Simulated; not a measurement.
# Mg3AlF5Sb2Sr, a composed functional: a self-consistent calculation at fixed positions

Program: an electronic-structure code (development build), plane waves with its own PAW datasets. The cell is a stack of two films. It was generated, and needn't be a real material.

## Input

Lengths are in Å, energies in eV and positions fractional. Keys for the starting density, mixing and convergence are left out.

```yaml
crystal:
  lattice:
    - [5.002199, -0.244575, 0.144155]
    - [-0.935732, 7.458117, -0.192228]
    - [0.202703, -0.162575, 7.295561]
  atoms:
    - { symbol: Mg, position: [0.790406, 0.554764, 0.052471] }
    - { symbol: Al, position: [0.379022, 0.87048, 0.211058] }
    - { symbol: F, position: [0.62491, 0.020558, 0.286223] }
    - { symbol: F, position: [0.087167, 0.721394, 0.13694] }
    - { symbol: F, position: [0.270778, 0.035053, 0.060986] }
    - { symbol: F, position: [0.998634, 0.309347, 0.071054] }
    - { symbol: F, position: [0.581362, 0.795773, 0.030834] }
    - { symbol: Mg, position: [0.332385, 0.893573, 0.870338] }
    - { symbol: Mg, position: [0.291911, 0.646098, 0.47044] }
    - { symbol: Sb, position: [0.306451, 0.521049, 0.873097] }
    - { symbol: Sb, position: [0.346122, 0.0154, 0.468344] }
    - { symbol: Sr, position: [0.815091, 0.27628, 0.672433] }
kpoints:
  mp_grid: { grid: [4, 3, 3], shift: [0.0, 0.0, 0.5] }
magnetization:
  spin_polarized: false
scf:
  occupations: { method: fermi_dirac, width: 0.0413 }
  lower_state_search: "off"
hamiltonian:
  pseudopotentials: { kind: paw }
  xc:
    exchange: { pbe: { weight: 1.0, kappa: 0.927, mu: 0.1446 } }
    correlation: pbe
basis:
  ecutwfc: 420
```

## Result

- Free energy: -26611.0664 eV per cell, -2217.5889 eV per atom (its zero depends on the PAW datasets)
- Energy extrapolated to zero smearing: -26611.0552 eV per cell
- Valence electrons: 108
- k-points at the start of the run: 19
- Spin: not polarised

Electrons near each atom are the smooth valence density's integral over a sphere (radii in Å: Mg 1.40, Al 1.40, F 0.96, Sb 1.40, Sr 1.40). The spheres may overlap, only waves up to 11 Å⁻¹ are summed, and the values aren't ionic charges.

| Atom | Electrons |
|---|---|
| Mg 1 | 9.17 |
| Al 2 | 5.35 |
| F 3 | 6.91 |
| F 4 | 6.81 |
| F 5 | 6.79 |
| F 6 | 6.62 |
| F 7 | 6.81 |
| Mg 8 | 9.74 |
| Mg 9 | 8.87 |
| Sb 10 | 13.19 |
| Sb 11 | 13.73 |
| Sr 12 | 8.00 |

Long-wave Fourier components of the smooth valence density, as its integral over the cell times exp(-iG·r), in electrons:

| h k l | d, Å | Re | Im |
|---|---|---|---|
| 0 1 0 | 7.399 | 4.57 | 14.2 |
| 0 0 1 | 7.282 | 20.5 | -4.06 |
| 0 1 -1 | 5.302 | -20.9 | 21.3 |
| 0 1 1 | 5.085 | -8.05 | -3.09 |
| 1 0 0 | 4.928 | -12.6 | -25.5 |
| 1 -1 0 | 4.469 | -31.9 | 3.05 |
| 1 0 1 | 4.179 | 13.6 | 0.41 |
| 1 0 -1 | 3.991 | 1.43 | 6.13 |
| 1 -1 1 | 3.934 | -0.46 | 4.08 |
| 1 1 0 | 3.812 | -2.93 | -19.3 |
| 0 2 0 | 3.699 | 16.4 | -5.43 |
| 1 -1 -1 | 3.695 | 15.3 | -0.37 |
| 0 0 2 | 3.641 | 25.1 | 0.42 |
| 1 1 1 | 3.401 | -6.92 | 2.89 |

This state isn't known to be the ground state.
